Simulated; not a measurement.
# Zr, ωPBEh: a self-consistent calculation at fixed positions

Program: an electronic-structure code (development build), plane waves with its own PAW datasets. The cell matches entry 9008559 of the Crystallography Open Database, at 1.022 times its volume per atom.

## Input

Lengths are in Å, energies in eV and positions fractional. Keys for the starting density, mixing and convergence are left out.

```yaml
crystal:
  lattice:
    - [-1.823131, 1.823131, 1.823131]
    - [1.823131, -1.823131, 1.823131]
    - [1.823131, 1.823131, -1.823131]
  atoms:
    - { symbol: Zr, position: [0.0, 0.0, 0.0] }
kpoints:
  mp_grid: { grid: [4, 4, 4], shift: [0, 0, 0] }
magnetization:
  spin_polarized: false
scf:
  occupations: { method: fermi_dirac }
hamiltonian:
  pseudopotentials: { kind: paw }
  xc: wpbeh
basis:
  ecutwfc: 420
```

## Result

The hybrid ran on the mesh above. Its free energy and density were then corrected to a 7×7×7 mesh, by adding the change that a PBE run showed between the two meshes.

- Free energy: -4184.6624 eV per cell, -4184.6624 eV per atom (its zero depends on the PAW datasets)
- Valence electrons: 12
- k-points at the start of the run: 8
- Spin: not polarised

Electrons near each atom are the smooth valence density's integral over a sphere (radii in Å: Zr 1.40). The spheres may overlap, only waves up to 11 Å⁻¹ are summed, and the values aren't ionic charges.

| Atom | Electrons |
|---|---|
| Zr 1 | 9.95 |

Long-wave Fourier components of the smooth valence density, as its integral over the cell times exp(-iG·r), in electrons:

| h k l | d, Å | Re | Im |
|---|---|---|---|
| 0 0 1 | 2.578 | 4.78 | 0.00 |
| 0 1 0 | 2.578 | 4.78 | 0.00 |
| 0 1 -1 | 2.578 | 4.78 | 0.00 |
| 1 0 0 | 2.578 | 4.78 | 0.00 |
| 1 0 -1 | 2.578 | 4.78 | 0.00 |
| 1 -1 0 | 2.578 | 4.78 | 0.00 |
| 1 1 -1 | 1.823 | 2.65 | 0.00 |
| 1 -1 1 | 1.823 | 2.65 | 0.00 |
| 1 -1 -1 | 1.823 | 2.65 | 0.00 |
| 2 -1 -1 | 1.489 | 1.39 | 0.00 |
| 0 1 1 | 1.489 | 1.39 | 0.00 |
| 0 1 -2 | 1.489 | 1.39 | 0.00 |
| 0 2 -1 | 1.489 | 1.39 | 0.00 |
| 1 0 1 | 1.489 | 1.39 | 0.00 |

This state isn't known to be the ground state.
